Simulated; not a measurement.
# SiNCOH5, B3LYP: a self-consistent calculation at fixed positions

Program: an electronic-structure code (development build), plane waves with its own PAW datasets. The system is an isolated atom, molecule or cluster in a periodic box.

## Input

Lengths are in Å, energies in eV and positions fractional. Keys for the starting density, mixing and convergence are left out.

```yaml
crystal:
  lattice:
    - [13.161704, 0.0, 0.0]
    - [0.0, 11.870622, 0.0]
    - [0.0, 0.0, 12.864519]
  atoms:
    - { symbol: Si, position: [0.420950586, 0.477555687, 0.556970267], spin: 1.0 }
    - { symbol: "N", position: [0.542070694, 0.529073971, 0.510589585] }
    - { symbol: C, position: [0.557114136, 0.490651119, 0.403421154], spin: 1.0 }
    - { symbol: O, position: [0.650761471, 0.523426631, 0.365910822] }
    - { symbol: H, position: [0.426423397, 0.433741967, 0.659693888] }
    - { symbol: H, position: [0.349238529, 0.569114561, 0.55788091] }
    - { symbol: H, position: [0.593874947, 0.479501547, 0.553963786] }
    - { symbol: H, position: [0.546756302, 0.396978622, 0.400819239] }
    - { symbol: H, position: [0.63964244, 0.603021378, 0.340306112] }
kpoints:
  mp_grid: { grid: [1, 1, 1], shift: [0, 0, 0] }
magnetization:
  spin_polarized: true
scf:
  occupations: { method: fermi_dirac }
hamiltonian:
  pseudopotentials: { kind: paw }
  xc: b3lyp
basis:
  ecutwfc: 420
```

## Result

- Free energy: -1923.7980 eV per cell, -213.7553 eV per atom (its zero depends on the PAW datasets)
- Energy extrapolated to zero smearing: -1923.7980 eV per cell
- Valence electrons: 24
- k-points at the start of the run: 1
- Spin: collinear
- Total spin moment of the cell: about 0.0 μB

Electrons near each atom are the smooth valence density's integral over a sphere (radii in Å: Si 1.40, N 1.02, C 1.06, O 0.95, H 0.66). The spheres may overlap, only waves up to 11 Å⁻¹ are summed, and the values aren't ionic charges. The spin moments are the program's own, from other spheres that don't overlap.

| Atom | Electrons | Spin moment, μB |
|---|---|---|
| Si 1 | 4.01 | -0.05 |
| N 2 | 5.32 | -0.02 |
| C 3 | 4.56 | 0.18 |
| O 4 | 5.96 | 0.04 |
| H 5 | 0.77 | -0.02 |
| H 6 | 0.75 | -0.02 |
| H 7 | 0.89 | 0.02 |
| H 8 | 0.85 | 0.01 |
| H 9 | 0.94 | 0.01 |

Long-wave Fourier components of the smooth valence density, as its integral over the cell times exp(-iG·r), in electrons:

| h k l | d, Å | Re | Im |
|---|---|---|---|
| 1 0 0 | 13.162 | -18.8 | 5.96 |
| 0 0 1 | 12.864 | -19.1 | -4.88 |
| 0 1 0 | 11.871 | -22.4 | 0.92 |
| 1 0 1 | 9.200 | 21.4 | -1.08 |
| 1 0 -1 | 9.200 | 9.36 | -7.02 |
| 1 1 0 | 8.815 | 16.5 | -6.15 |
| 1 -1 0 | 8.815 | 18.7 | -5.45 |
| 0 1 1 | 8.724 | 18.7 | 3.89 |
| 0 1 -1 | 8.724 | 17.0 | -5.47 |
| 1 1 1 | 7.272 | -19.8 | 2.06 |
| 1 1 -1 | 7.272 | -7.59 | 6.66 |
| 1 -1 1 | 7.272 | -20.1 | 0.20 |
| 1 -1 -1 | 7.272 | -9.86 | 6.96 |
| 2 0 0 | 6.581 | 7.62 | -7.86 |

This state isn't known to be the ground state.
